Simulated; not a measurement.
# Cs4Sn2Ag4, r2SCANh: a self-consistent calculation at fixed positions

Program: an electronic-structure code (development build), plane waves with its own PAW datasets. The cell is a known structure type with other elements put in, at an estimated volume. It was generated, and needn't be a real material.

## Input

Lengths are in Å, energies in eV and positions fractional. Keys for the starting density, mixing and convergence are left out.

```yaml
crystal:
  lattice:
    - [0.0, 0.0, 6.936872]
    - [7.311501, -3.857531, 3.468436]
    - [7.311501, 3.857531, -3.468436]
  atoms:
    - { symbol: Cs, position: [0.34, 0.0129, 0.6929] }
    - { symbol: Cs, position: [0.66, 0.9871, 0.3071] }
    - { symbol: Cs, position: [0.16, 0.6929, 0.0129] }
    - { symbol: Cs, position: [0.84, 0.3071, 0.9871] }
    - { symbol: Sn, position: [0.25, 0.5, 0.5] }
    - { symbol: Sn, position: [0.75, 0.5, 0.5] }
    - { symbol: Ag, position: [0.3252, 0.773, 0.4234] }
    - { symbol: Ag, position: [0.6748, 0.227, 0.5766] }
    - { symbol: Ag, position: [0.1748, 0.4234, 0.773] }
    - { symbol: Ag, position: [0.8252, 0.5766, 0.227] }
kpoints:
  mp_grid: { grid: [2, 2, 2], shift: [0, 0, 0] }
magnetization:
  spin_polarized: false
scf:
  occupations: { method: fermi_dirac }
hamiltonian:
  pseudopotentials: { kind: paw }
  xc: r2scanh
basis:
  ecutwfc: 500
```

## Result

The hybrid ran on the mesh above. Its free energy and density were then corrected to a 4×3×3 mesh, by adding the change that an r2SCAN run showed between the two meshes.

- Free energy: -65234.3779 eV per cell, -6523.4378 eV per atom (its zero depends on the PAW datasets)
- Valence electrons: 140
- k-points at the start of the run: 5
- Spin: not polarised

Electrons near each atom are the smooth valence density's integral over a sphere (radii in Å: Cs 1.40, Sn 1.40, Ag 1.40). The spheres may overlap, only waves up to 11 Å⁻¹ are summed, and the values aren't ionic charges.

| Atom | Electrons |
|---|---|
| Cs 1 | 6.69 |
| Cs 2 | 6.69 |
| Cs 3 | 6.69 |
| Cs 4 | 6.69 |
| Sn 5 | 12.40 |
| Sn 6 | 12.40 |
| Ag 7 | 18.15 |
| Ag 8 | 18.15 |
| Ag 9 | 18.15 |
| Ag 10 | 18.15 |

Long-wave Fourier components of the smooth valence density, as its integral over the cell times exp(-iG·r), in electrons:

| h k l | d, Å | Re | Im |
|---|---|---|---|
| 0 1 1 | 7.311 | 40.8 | 0.00 |
| 0 0 1 | 6.824 | -41.9 | 0.00 |
| 0 1 0 | 6.824 | -41.9 | 0.00 |
| 1 0 -2 | 4.215 | -35.5 | 0.00 |
| 1 1 1 | 4.215 | -35.5 | 0.00 |
| 1 2 0 | 4.215 | 35.5 | 0.00 |
| 1 -1 -1 | 4.215 | 35.5 | 0.00 |
| 0 1 2 | 4.121 | -22.2 | 0.00 |
| 0 2 1 | 4.121 | -22.2 | 0.00 |
| 0 1 -1 | 3.857 | -22.7 | 0.00 |
| 0 2 2 | 3.656 | -40.2 | 0.00 |
| 2 1 -1 | 3.468 | 52.2 | 0.00 |
| 0 0 2 | 3.412 | 8.81 | 0.00 |
| 0 2 0 | 3.412 | 8.81 | 0.00 |

This state isn't known to be the ground state.
